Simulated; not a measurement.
# Sn2As2Na2, a composed functional: a self-consistent calculation at fixed positions

Program: an electronic-structure code (development build), plane waves with its own PAW datasets. The cell is strained, with displaced atoms. It was generated, and needn't be a real material.

## Input

Lengths are in Å, energies in eV and positions fractional. Keys for the starting density, mixing and convergence are left out.

```yaml
crystal:
  lattice:
    - [1.994195, 3.431001, 0.007205]
    - [-2.041817, 3.458496, -0.001863]
    - [0.026574, 0.00904, 11.734833]
  atoms:
    - { symbol: Sn, position: [0.984685, 0.037641, 0.338901] }
    - { symbol: Sn, position: [0.018813, 0.010104, 0.866285] }
    - { symbol: As, position: [0.368719, 0.295651, 0.475339] }
    - { symbol: As, position: [0.747298, 0.650093, 0.967646] }
    - { symbol: Na, position: [0.591137, 0.677872, 0.641401] }
    - { symbol: Na, position: [0.391085, 0.298955, 0.157639] }
kpoints:
  mp_grid: { grid: [5, 5, 2], shift: [0.0, 0.5, 0.5] }
magnetization:
  spin_polarized: false
scf:
  occupations: { method: fermi_dirac, width: 0.0194 }
  lower_state_search: "off"
hamiltonian:
  pseudopotentials: { kind: paw }
  xc:
    exchange: { pbe: { weight: 1.0, kappa: 0.992, mu: 0.2325 } }
    correlation: { pbe: { weight: 1.0, beta: 0.0517 } }
basis:
  ecutwfc: 420
```

## Result

- Free energy: -24810.9064 eV per cell, -4135.1511 eV per atom (its zero depends on the PAW datasets)
- Energy extrapolated to zero smearing: -24810.9064 eV per cell
- Valence electrons: 76
- k-points at the start of the run: 25
- Spin: not polarised

Electrons near each atom are the smooth valence density's integral over a sphere (radii in Å: Sn 1.40, As 1.40, Na 1.40). The spheres may overlap, only waves up to 11 Å⁻¹ are summed, and the values aren't ionic charges.

| Atom | Electrons |
|---|---|
| Sn 1 | 12.22 |
| Sn 2 | 12.36 |
| As 3 | 14.00 |
| As 4 | 14.21 |
| Na 5 | 8.23 |
| Na 6 | 8.25 |

Long-wave Fourier components of the smooth valence density, as the integral over the cell of the density times exp(-iG·r), in electrons:

| h k l | d, Å | Re | Im |
|---|---|---|---|
| 0 0 1 | 11.735 | 0.98 | -1.21 |
| 0 0 2 | 5.867 | 13.7 | 16.5 |
| 0 0 3 | 3.912 | 0.15 | 8.14 |
| 0 1 0 | 3.503 | 3.37 | -4.69 |
| 1 0 0 | 3.462 | -0.75 | 2.05 |
| 1 1 0 | 3.445 | 0.20 | -0.59 |
| 0 1 -1 | 3.360 | 14.0 | 14.2 |
| 0 1 1 | 3.354 | -16.2 | 9.95 |
| 1 0 1 | 3.324 | 0.59 | 12.7 |
| 1 0 -1 | 3.316 | 17.4 | 12.3 |
| 1 1 1 | 3.307 | 10.8 | -8.37 |
| 1 1 -1 | 3.304 | -16.3 | -7.76 |
| 0 1 -2 | 3.012 | -13.3 | -16.1 |
| 0 1 2 | 3.004 | -9.31 | 17.2 |

This state isn't known to be the ground state.
